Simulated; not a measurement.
# Ru4S8, r2SCAN: a self-consistent calculation at fixed positions

Program: an electronic-structure code (development build), plane waves with its own PAW datasets. The cell is a known structure type with other elements put in, then strained and with its atoms displaced. It was generated, and needn't be a real material.

## Input

Lengths are in Å, energies in eV and positions fractional. Keys for the starting density, mixing and convergence are left out.

```yaml
crystal:
  lattice:
    - [5.495318, -0.086452, -0.110827]
    - [-0.086452, 5.59408, -0.031233]
    - [-0.110827, -0.031233, 5.75914]
  atoms:
    - { symbol: Ru, position: [0.972237, 0.012282, 0.010044] }
    - { symbol: Ru, position: [0.507118, 0.019443, 0.488297] }
    - { symbol: Ru, position: [0.502227, 0.505394, 0.990212] }
    - { symbol: Ru, position: [0.992834, 0.486299, 0.51579] }
    - { symbol: S, position: [0.406481, 0.393826, 0.423608] }
    - { symbol: S, position: [0.147759, 0.60301, 0.880499] }
    - { symbol: S, position: [0.88623, 0.123641, 0.624325] }
    - { symbol: S, position: [0.65334, 0.917254, 0.147133] }
    - { symbol: S, position: [0.63773, 0.615954, 0.603758] }
    - { symbol: S, position: [0.874537, 0.387762, 0.116997] }
    - { symbol: S, position: [0.123808, 0.902203, 0.377383] }
    - { symbol: S, position: [0.406896, 0.123468, 0.871797] }
kpoints:
  mp_grid: { grid: [4, 3, 3], shift: [0.5, 0.5, 0.5] }
magnetization:
  spin_polarized: false
scf:
  occupations: { method: fermi_dirac }
  lower_state_search: "off"
hamiltonian:
  pseudopotentials: { kind: paw }
  xc: r2scan
basis:
  ecutwfc: 500
```

## Result

- Free energy: -30814.3468 eV per cell, -2567.8622 eV per atom (its zero depends on the PAW datasets)
- Energy extrapolated to zero smearing: -30814.3423 eV per cell
- Valence electrons: 112
- k-points at the start of the run: 18
- Spin: not polarised

Electrons near each atom are the smooth valence density's integral over a sphere (radii in Å: Ru 1.40, S 1.32). The spheres may overlap, only waves up to 11 Å⁻¹ are summed, and the values aren't ionic charges.

| Atom | Electrons |
|---|---|
| Ru 1 | 15.80 |
| Ru 2 | 15.86 |
| Ru 3 | 15.64 |
| Ru 4 | 15.71 |
| S 5 | 5.81 |
| S 6 | 5.71 |
| S 7 | 5.78 |
| S 8 | 5.98 |
| S 9 | 5.86 |
| S 10 | 5.67 |
| S 11 | 5.58 |
| S 12 | 5.56 |

Long-wave Fourier components of the smooth valence density, as its integral over the cell times exp(-iG·r), in electrons:

| h k l | d, Å | Re | Im |
|---|---|---|---|
| 0 0 1 | 5.755 | -1.46 | 0.75 |
| 0 1 0 | 5.592 | 0.02 | -5.00 |
| 1 0 0 | 5.490 | -0.72 | 5.30 |
| 1 0 -1 | 4.054 | -0.95 | 1.20 |
| 0 1 -1 | 4.035 | -0.68 | 6.45 |
| 0 1 1 | 3.987 | 1.10 | -3.37 |
| 1 -1 0 | 3.981 | -0.46 | 2.77 |
| 1 0 1 | 3.896 | 2.29 | 0.96 |
| 1 1 0 | 3.857 | 1.28 | 2.24 |
| 1 -1 -1 | 3.305 | 31.4 | 4.24 |
| 1 1 -1 | 3.259 | 32.6 | 2.15 |
| 1 -1 1 | 3.243 | 30.7 | 3.62 |
| 1 1 1 | 3.152 | 31.7 | 1.02 |
| 0 0 2 | 2.878 | 38.6 | -0.71 |

This state isn't known to be the ground state.
